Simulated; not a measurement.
# SiLiGa, PBE: a self-consistent calculation at fixed positions

Program: an electronic-structure code (development build), plane waves with its own PAW datasets. The cell matches entry 1522611 of the Crystallography Open Database, at 1.037 times its volume per atom.

## Input

Lengths are in Å, energies in eV and positions fractional. Keys for the starting density, mixing and convergence are left out.

```yaml
crystal:
  lattice:
    - [0.0, 3.082984, 3.082984]
    - [3.082984, 0.0, 3.082984]
    - [3.082984, 3.082984, 0.0]
  atoms:
    - { symbol: Si, position: [0.5, 0.5, 0.5] }
    - { symbol: Li, position: [0.0, 0.0, 0.0] }
    - { symbol: Ga, position: [0.25, 0.25, 0.25] }
kpoints:
  mp_grid: { grid: [5, 5, 5], shift: [0.0, 0.0, 0.0] }
magnetization:
  spin_polarized: false
scf:
  occupations: { method: fermi_dirac }
  lower_state_search: "off"
hamiltonian:
  pseudopotentials: { kind: paw }
  xc: pbe
basis:
  ecutwfc: 420
```

## Result

- Free energy: -4623.7707 eV per cell, -1541.2569 eV per atom (its zero depends on the PAW datasets)
- Energy extrapolated to zero smearing: -4623.7636 eV per cell
- Valence electrons: 20
- k-points at the start of the run: 10
- Spin: not polarised

Electrons near each atom are the smooth valence density's integral over a sphere (radii in Å: Si 1.40, Li 1.40, Ga 1.40). The spheres may overlap, only waves up to 11 Å⁻¹ are summed, and the values aren't ionic charges.

| Atom | Electrons |
|---|---|
| Si 1 | 3.02 |
| Li 2 | 2.60 |
| Ga 3 | 12.08 |

Long-wave Fourier components of the smooth valence density, as its integral over the cell times exp(-iG·r), in electrons:

| h k l | d, Å | Re | Im |
|---|---|---|---|
| 0 0 1 | 3.560 | 0.38 | -9.90 |
| 0 1 0 | 3.560 | 0.38 | -9.90 |
| 1 0 0 | 3.560 | 0.38 | -9.90 |
| 1 1 1 | 3.560 | 0.38 | 9.90 |
| 0 1 1 | 3.083 | -6.25 | 0.00 |
| 1 0 1 | 3.083 | -6.25 | 0.00 |
| 1 1 0 | 3.083 | -6.25 | 0.00 |
| 1 2 1 | 2.180 | 9.06 | 0.00 |
| 2 1 1 | 2.180 | 9.06 | 0.00 |
| 0 1 -1 | 2.180 | 9.06 | 0.00 |
| 1 0 -1 | 2.180 | 9.06 | 0.00 |
| 1 1 2 | 2.180 | 9.06 | 0.00 |
| 1 -1 0 | 2.180 | 9.06 | 0.00 |
| 1 1 -1 | 1.859 | 1.55 | -6.45 |

This state isn't known to be the ground state.
